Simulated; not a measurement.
# Pd4Sb8, r2SCAN: a self-consistent calculation at fixed positions

Program: an electronic-structure code (development build), plane waves with its own PAW datasets. The cell is a crystal's, with a point defect. It was generated, and needn't be a real material.

## Input

Lengths are in Å, energies in eV and positions fractional. Keys for the starting density, mixing and convergence are left out.

```yaml
crystal:
  lattice:
    - [6.483581, -0.112817, -0.034646]
    - [-0.112817, 6.433879, 0.16221]
    - [-0.034646, 0.16221, 6.542442]
  atoms:
    - { symbol: Pd, position: [0.989894, 0.97534, 0.00598] }
    - { symbol: Pd, position: [0.524625, 0.973125, 0.514013] }
    - { symbol: Sb, position: [0.482813, 0.478214, 0.0481] }
    - { symbol: Pd, position: [0.02084, 0.556119, 0.543874] }
    - { symbol: Sb, position: [0.364151, 0.363092, 0.375792] }
    - { symbol: Sb, position: [0.097722, 0.605897, 0.884145] }
    - { symbol: Sb, position: [0.892621, 0.135888, 0.634943] }
    - { symbol: Sb, position: [0.637512, 0.886273, 0.12706] }
    - { symbol: Sb, position: [0.576941, 0.645831, 0.687461] }
    - { symbol: Sb, position: [0.908929, 0.416252, 0.119429] }
    - { symbol: Pd, position: [0.111997, 0.893917, 0.39239] }
    - { symbol: Sb, position: [0.35782, 0.169822, 0.797583] }
kpoints:
  mp_grid: { grid: [3, 3, 3], shift: [0.0, 0.5, 0.0] }
magnetization:
  spin_polarized: false
scf:
  occupations: { method: fermi_dirac }
  lower_state_search: "off"
hamiltonian:
  pseudopotentials: { kind: paw }
  xc: r2scan
basis:
  ecutwfc: 500
```

## Result

- Free energy: -79929.2319 eV per cell, -6660.7693 eV per atom (its zero depends on the PAW datasets)
- Energy extrapolated to zero smearing: -79929.1339 eV per cell
- Valence electrons: 192
- k-points at the start of the run: 14
- Spin: not polarised

Electrons near each atom are the smooth valence density's integral over a sphere (radii in Å: Pd 1.40, Sb 1.40). The spheres may overlap, only waves up to 11 Å⁻¹ are summed, and the values aren't ionic charges.

| Atom | Electrons |
|---|---|
| Pd 1 | 17.45 |
| Pd 2 | 17.59 |
| Sb 3 | 13.60 |
| Pd 4 | 17.56 |
| Sb 5 | 13.33 |
| Sb 6 | 13.71 |
| Sb 7 | 13.06 |
| Sb 8 | 13.14 |
| Sb 9 | 13.25 |
| Sb 10 | 13.42 |
| Pd 11 | 17.29 |
| Sb 12 | 13.16 |

Long-wave Fourier components of the smooth valence density, as its integral over the cell times exp(-iG·r), in electrons:

| h k l | d, Å | Re | Im |
|---|---|---|---|
| 0 0 1 | 6.536 | -6.51 | 6.77 |
| 1 0 0 | 6.480 | 10.8 | -6.83 |
| 0 1 0 | 6.425 | 3.45 | 8.39 |
| 0 1 1 | 4.700 | -8.05 | -4.46 |
| 1 -1 0 | 4.644 | 4.72 | 1.38 |
| 1 0 -1 | 4.623 | 4.45 | 9.98 |
| 1 0 1 | 4.581 | 6.72 | 8.57 |
| 1 1 0 | 4.486 | -7.09 | 14.5 |
| 0 1 -1 | 4.472 | -11.7 | 0.68 |
| 1 -1 -1 | 3.864 | 24.7 | 7.10 |
| 1 1 1 | 3.748 | 18.3 | -7.25 |
| 1 -1 1 | 3.712 | 17.9 | -1.84 |
| 1 1 -1 | 3.651 | 11.5 | 7.16 |
| 0 0 2 | 3.268 | 31.7 | -13.7 |

This state isn't known to be the ground state.
